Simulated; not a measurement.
# Mo4Cd2, a composed functional: a self-consistent calculation at fixed positions

Program: an electronic-structure code (development build), plane waves with its own PAW datasets. The cell is a known structure type with other elements put in, at an estimated volume. It was generated, and needn't be a real material.

## Input

Lengths are in Å, energies in eV and positions fractional. Keys for the starting density, mixing and convergence are left out.

```yaml
crystal:
  lattice:
    - [5.56020402, 0.0, 0.0]
    - [0.0, 5.56020402, 0.0]
    - [0.0, 0.0, 3.41154482]
  atoms:
    - { symbol: Mo, position: [0.296, 0.296, 0.0] }
    - { symbol: Mo, position: [0.204, 0.796, 0.5] }
    - { symbol: Mo, position: [0.704, 0.704, 0.0] }
    - { symbol: Mo, position: [0.796, 0.204, 0.5] }
    - { symbol: Cd, position: [0.0, 0.0, 0.0] }
    - { symbol: Cd, position: [0.5, 0.5, 0.5] }
kpoints:
  mp_grid: { grid: [3, 3, 5], shift: [0.5, 0.5, 0.0] }
magnetization:
  spin_polarized: false
scf:
  occupations: { method: fermi_dirac, width: 0.0269 }
  lower_state_search: "off"
hamiltonian:
  pseudopotentials: { kind: paw }
  xc:
    exchange: { pbe: { weight: 1.0, kappa: 0.505, mu: 0.1301 } }
    correlation: { pbe: { weight: 1.0, beta: 0.0417 } }
basis:
  ecutwfc: 420
```

## Result

- Free energy: -35962.8941 eV per cell, -5993.8157 eV per atom (its zero depends on the PAW datasets)
- Energy extrapolated to zero smearing: -35962.8827 eV per cell
- Valence electrons: 96
- k-points at the start of the run: 9
- Spin: not polarised

Electrons near each atom are the smooth valence density's integral over a sphere (radii in Å: Mo 1.40, Cd 1.40). The spheres may overlap, only waves up to 11 Å⁻¹ are summed, and the values aren't ionic charges.

| Atom | Electrons |
|---|---|
| Mo 1 | 12.84 |
| Mo 2 | 12.84 |
| Mo 3 | 12.84 |
| Mo 4 | 12.84 |
| Cd 5 | 20.33 |
| Cd 6 | 20.33 |

Long-wave Fourier components of the smooth valence density, as its integral over the cell times exp(-iG·r), in electrons:

| h k l | d, Å | Re | Im |
|---|---|---|---|
| 1 1 0 | 3.932 | 34.3 | 0.00 |
| 1 -1 0 | 3.932 | 34.3 | 0.00 |
| 0 1 1 | 2.908 | 17.7 | 0.00 |
| 0 1 -1 | 2.908 | 17.7 | 0.00 |
| 1 0 1 | 2.908 | 17.7 | 0.00 |
| 1 0 -1 | 2.908 | 17.7 | 0.00 |
| 0 2 0 | 2.780 | 1.80 | 0.00 |
| 2 0 0 | 2.780 | 1.80 | 0.00 |
| 1 1 1 | 2.577 | -23.5 | 0.00 |
| 1 1 -1 | 2.577 | -23.5 | 0.00 |
| 1 -1 1 | 2.577 | 23.5 | 0.00 |
| 1 -1 -1 | 2.577 | 23.5 | 0.00 |
| 1 2 0 | 2.487 | 12.8 | 0.00 |
| 1 -2 0 | 2.487 | -12.8 | 0.00 |

This state isn't known to be the ground state.
